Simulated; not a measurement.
# Pt3Y, a composed functional: a self-consistent calculation at fixed positions

Program: an electronic-structure code (development build), plane waves with its own PAW datasets. The cell matches entry 1537937 of the Crystallography Open Database, at 1.012 times its volume per atom.

## Input

Lengths are in Å, energies in eV and positions fractional. Keys for the starting density, mixing and convergence are left out.

```yaml
crystal:
  lattice:
    - [4.084942, 0.0, 0.0]
    - [0.0, 4.084942, 0.0]
    - [0.0, 0.0, 4.084942]
  atoms:
    - { symbol: Pt, position: [0.0, 0.5, 0.5] }
    - { symbol: Pt, position: [0.5, 0.0, 0.5] }
    - { symbol: Pt, position: [0.5, 0.5, 0.0] }
    - { symbol: "Y", position: [0.0, 0.0, 0.0] }
kpoints:
  mp_grid: { grid: [3, 3, 3], shift: [0, 0, 0] }
magnetization:
  spin_polarized: false
scf:
  occupations: { method: fermi_dirac }
hamiltonian:
  pseudopotentials: { kind: paw }
  xc:
    exchange: pbe
    correlation: pbe
    exx: [{ coeff: 0.191, omega: 0.676 }, { coeff: 0.124 }]
basis:
  ecutwfc: 420
```

## Result

The hybrid ran on the mesh above. Its free energy and density were then corrected to a 5×5×5 mesh, by adding the change that a PBE run showed between the two meshes.

- Free energy: -41424.4366 eV per cell, -10356.1092 eV per atom (its zero depends on the PAW datasets)
- Valence electrons: 65
- k-points at the start of the run: 4
- Spin: not polarised

Electrons near each atom are the smooth valence density's integral over a sphere (radii in Å: Pt 1.40, Y 1.40). The spheres may overlap, only waves up to 11 Å⁻¹ are summed, and the values aren't ionic charges.

| Atom | Electrons |
|---|---|
| Pt 1 | 17.05 |
| Pt 2 | 17.05 |
| Pt 3 | 17.05 |
| Y 4 | 9.13 |

Long-wave Fourier components of the smooth valence density, as its integral over the cell times exp(-iG·r), in electrons:

| h k l | d, Å | Re | Im |
|---|---|---|---|
| 0 0 1 | 4.085 | -6.51 | 0.00 |
| 0 1 0 | 4.085 | -6.51 | 0.00 |
| 1 0 0 | 4.085 | -6.51 | 0.00 |
| 0 1 1 | 2.889 | -5.46 | 0.00 |
| 0 1 -1 | 2.889 | -5.46 | 0.00 |
| 1 0 1 | 2.889 | -5.46 | 0.00 |
| 1 0 -1 | 2.889 | -5.46 | 0.00 |
| 1 1 0 | 2.889 | -5.46 | 0.00 |
| 1 -1 0 | 2.889 | -5.46 | 0.00 |
| 1 1 1 | 2.358 | 28.4 | 0.00 |
| 1 1 -1 | 2.358 | 28.4 | 0.00 |
| 1 -1 1 | 2.358 | 28.4 | 0.00 |
| 1 -1 -1 | 2.358 | 28.4 | 0.00 |
| 0 0 2 | 2.042 | 22.7 | 0.00 |

This state isn't known to be the ground state.
